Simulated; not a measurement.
# P4Nb4Zr4, PBE: a self-consistent calculation at fixed positions

Program: an electronic-structure code (development build), plane waves with its own PAW datasets. The cell matches entry 1541205 of the Crystallography Open Database, at 0.992 times its volume per atom.

## Input

Lengths are in Å, energies in eV and positions fractional. Keys for the starting density, mixing and convergence are left out.

```yaml
crystal:
  lattice:
    - [6.868082, 0.0, 0.0]
    - [0.0, 3.561257, 0.0]
    - [0.0, 0.0, 8.315185]
  atoms:
    - { symbol: P, position: [0.2622, 0.25, 0.6426] }
    - { symbol: P, position: [0.2378, 0.75, 0.1426] }
    - { symbol: P, position: [0.7622, 0.25, 0.8574] }
    - { symbol: P, position: [0.7378, 0.75, 0.3574] }
    - { symbol: Nb, position: [0.13994, 0.25, 0.93965] }
    - { symbol: Nb, position: [0.36006, 0.75, 0.43965] }
    - { symbol: Nb, position: [0.63994, 0.25, 0.56035] }
    - { symbol: Nb, position: [0.86006, 0.75, 0.06035] }
    - { symbol: Zr, position: [0.0332, 0.25, 0.33141] }
    - { symbol: Zr, position: [0.4668, 0.75, 0.83141] }
    - { symbol: Zr, position: [0.5332, 0.25, 0.16859] }
    - { symbol: Zr, position: [0.9668, 0.75, 0.66859] }
kpoints:
  mp_grid: { grid: [3, 5, 2], shift: [0.5, 0.5, 0.5] }
magnetization:
  spin_polarized: false
scf:
  occupations: { method: fermi_dirac }
  lower_state_search: "off"
hamiltonian:
  pseudopotentials: { kind: paw }
  xc: pbe
basis:
  ecutwfc: 420
```

## Result

- Free energy: -37980.6519 eV per cell, -3165.0543 eV per atom (its zero depends on the PAW datasets)
- Energy extrapolated to zero smearing: -37980.5517 eV per cell
- Valence electrons: 120
- k-points at the start of the run: 6
- Spin: not polarised

Electrons near each atom are the smooth valence density's integral over a sphere (radii in Å: P 1.39, Nb 1.40, Zr 1.40). The spheres may overlap, only waves up to 11 Å⁻¹ are summed, and the values aren't ionic charges.

| Atom | Electrons |
|---|---|
| P 1 | 4.99 |
| P 2 | 4.99 |
| P 3 | 4.99 |
| P 4 | 4.99 |
| Nb 5 | 11.59 |
| Nb 6 | 11.59 |
| Nb 7 | 11.59 |
| Nb 8 | 11.59 |
| Zr 9 | 10.14 |
| Zr 10 | 10.14 |
| Zr 11 | 10.14 |
| Zr 12 | 10.14 |

Long-wave Fourier components of the smooth valence density, as its integral over the cell times exp(-iG·r), in electrons:

| h k l | d, Å | Re | Im |
|---|---|---|---|
| 1 0 1 | 5.295 | 7.42 | 0.00 |
| 1 0 -1 | 5.295 | 7.42 | 0.00 |
| 0 0 2 | 4.158 | 7.09 | 0.00 |
| 1 0 2 | 3.557 | 12.7 | 0.00 |
| 1 0 -2 | 3.557 | -12.7 | 0.00 |
| 2 0 0 | 3.434 | 10.2 | 0.00 |
| 0 1 1 | 3.274 | -5.12 | 0.00 |
| 0 1 -1 | 3.274 | 5.12 | 0.00 |
| 2 0 1 | 3.174 | 0.61 | 0.00 |
| 2 0 -1 | 3.174 | -0.61 | 0.00 |
| 1 1 1 | 2.955 | -12.6 | 0.00 |
| 1 1 -1 | 2.955 | -12.6 | 0.00 |
| 1 -1 1 | 2.955 | 12.6 | 0.00 |
| 1 -1 -1 | 2.955 | 12.6 | 0.00 |

This state isn't known to be the ground state.
